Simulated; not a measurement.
# WRe, PBEsol: a self-consistent calculation at fixed positions

Program: an electronic-structure code (development build), plane waves with its own PAW datasets. The cell is a known structure type with other elements put in, at an estimated volume. It was generated, and needn't be a real material.

## Input

Lengths are in Å, energies in eV and positions fractional. Keys for the starting density, mixing and convergence are left out.

```yaml
crystal:
  lattice:
    - [1.59909108, 2.76970238, 0.0]
    - [-1.59909108, 2.76970238, 0.0]
    - [0.0, 0.0, 3.12636606]
  atoms:
    - { symbol: W, position: [0.0, 0.0, 0.0] }
    - { symbol: Re, position: [0.6667, 0.6666, 0.5] }
kpoints:
  mp_grid: { grid: [6, 6, 6], shift: [0.0, 0.0, 0.5] }
magnetization:
  spin_polarized: false
scf:
  occupations: { method: fermi_dirac, width: 0.1097 }
  lower_state_search: "off"
hamiltonian:
  pseudopotentials: { kind: paw }
  xc: pbesol
basis:
  ecutwfc: 420
```

## Result

- Free energy: -20990.3047 eV per cell, -10495.1523 eV per atom (its zero depends on the PAW datasets)
- Energy extrapolated to zero smearing: -20990.2806 eV per cell
- Valence electrons: 29
- k-points at the start of the run: 39
- Spin: not polarised

Electrons near each atom are the smooth valence density's integral over a sphere (radii in Å: W 1.40, Re 1.40). The spheres may overlap, only waves up to 11 Å⁻¹ are summed, and the values aren't ionic charges.

| Atom | Electrons |
|---|---|
| W 1 | 13.58 |
| Re 2 | 14.75 |

Long-wave Fourier components of the smooth valence density, as its integral over the cell times exp(-iG·r), in electrons:

| h k l | d, Å | Re | Im |
|---|---|---|---|
| 0 0 1 | 3.126 | -0.93 | 0.00 |
| 0 1 0 | 2.770 | 2.96 | 6.59 |
| 1 0 0 | 2.770 | 2.97 | 6.59 |
| 1 1 0 | 2.770 | 2.97 | -6.59 |
| 0 1 1 | 2.073 | 6.63 | -4.21 |
| 0 1 -1 | 2.073 | 6.63 | -4.21 |
| 1 0 1 | 2.073 | 6.63 | -4.21 |
| 1 0 -1 | 2.073 | 6.63 | -4.21 |
| 1 1 1 | 2.073 | 6.63 | 4.21 |
| 1 1 -1 | 2.073 | 6.63 | 4.21 |
| 1 -1 0 | 1.599 | 4.92 | 0.00 |
| 1 2 0 | 1.599 | 4.92 | 0.00 |
| 2 1 0 | 1.599 | 4.92 | 0.00 |
| 0 0 2 | 1.563 | 4.48 | 0.00 |

This state isn't known to be the ground state.
